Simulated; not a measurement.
# Se7OsSm6, r2SCAN: a self-consistent calculation at fixed positions

Program: an electronic-structure code (development build), plane waves with its own PAW datasets. The cell is a crystal's, with a point defect. It was generated, and needn't be a real material.

## Input

Lengths are in Å, energies in eV and positions fractional. Keys for the starting density, mixing and convergence are left out.

```yaml
crystal:
  lattice:
    - [-4.414631, 4.427232, 4.404841]
    - [4.420288, -4.439101, 4.422368]
    - [4.404537, 4.429007, -4.41671]
  atoms:
    - { symbol: Se, position: [0.142542, 0.136465, 0.184969] }
    - { symbol: Se, position: [0.848183, 0.498142, 0.991761] }
    - { symbol: Se, position: [0.504965, 0.998888, 0.352682] }
    - { symbol: Se, position: [0.991146, 0.851702, 0.512801] }
    - { symbol: Os, position: [0.324055, 0.513325, 0.009628] }
    - { symbol: Se, position: [0.652361, 0.65339, 0.659055] }
    - { symbol: Se, position: [0.023826, 0.338276, 0.472435] }
    - { symbol: Se, position: [0.509737, 0.988699, 0.861349] }
    - { symbol: Sm, position: [0.245144, 0.574877, 0.321918] }
    - { symbol: Sm, position: [0.361461, 0.216575, 0.594517] }
    - { symbol: Sm, position: [0.725388, 0.867492, 0.095719] }
    - { symbol: Sm, position: [0.125194, 0.754466, 0.893783] }
    - { symbol: Sm, position: [0.634442, 0.374481, 0.207757] }
    - { symbol: Sm, position: [0.902251, 0.126643, 0.701235] }
kpoints:
  mp_grid: { grid: [3, 3, 3], shift: [0.0, 0.5, 0.0] }
magnetization:
  spin_polarized: false
scf:
  occupations: { method: fermi_dirac }
hamiltonian:
  pseudopotentials: { kind: paw }
  xc: r2scan
basis:
  ecutwfc: 500
```

## Result

- Free energy: -99285.2079 eV per cell, -7091.8006 eV per atom (its zero depends on the PAW datasets)
- Energy extrapolated to zero smearing: -99284.6319 eV per cell
- Valence electrons: 224
- k-points at the start of the run: 14
- Spin: not polarised

Electrons near each atom are the smooth valence density's integral over a sphere (radii in Å: Se 1.40, Os 1.40, Sm 1.40). The spheres may overlap, only waves up to 11 Å⁻¹ are summed, and the values aren't ionic charges.

| Atom | Electrons |
|---|---|
| Se 1 | 15.24 |
| Se 2 | 15.19 |
| Se 3 | 15.19 |
| Se 4 | 15.25 |
| Os 5 | 14.87 |
| Se 6 | 15.13 |
| Se 7 | 15.18 |
| Se 8 | 15.22 |
| Sm 9 | 13.81 |
| Sm 10 | 13.68 |
| Sm 11 | 13.73 |
| Sm 12 | 13.66 |
| Sm 13 | 13.63 |
| Sm 14 | 13.75 |

Long-wave Fourier components of the smooth valence density, as its integral over the cell times exp(-iG·r), in electrons:

| h k l | d, Å | Re | Im |
|---|---|---|---|
| 0 1 -1 | 6.260 | -1.66 | 7.21 |
| 1 -1 0 | 6.258 | 2.74 | 7.25 |
| 0 1 0 | 6.245 | 2.91 | -0.36 |
| 0 0 1 | 6.244 | 2.37 | -7.00 |
| 1 0 0 | 6.244 | 3.88 | -2.30 |
| 1 0 -1 | 6.237 | 1.29 | 2.64 |
| 1 -1 1 | 4.428 | -8.31 | -0.24 |
| 1 1 -1 | 4.414 | 1.52 | 2.35 |
| 1 -1 -1 | 4.412 | -18.8 | -5.93 |
| 1 -2 1 | 3.618 | 16.0 | -1.85 |
| 0 2 -1 | 3.612 | 12.2 | 18.3 |
| 0 1 -2 | 3.611 | -3.55 | 7.87 |
| 1 -2 0 | 3.611 | -6.78 | 0.20 |
| 2 -1 0 | 3.610 | 23.9 | 5.69 |

This state isn't known to be the ground state.
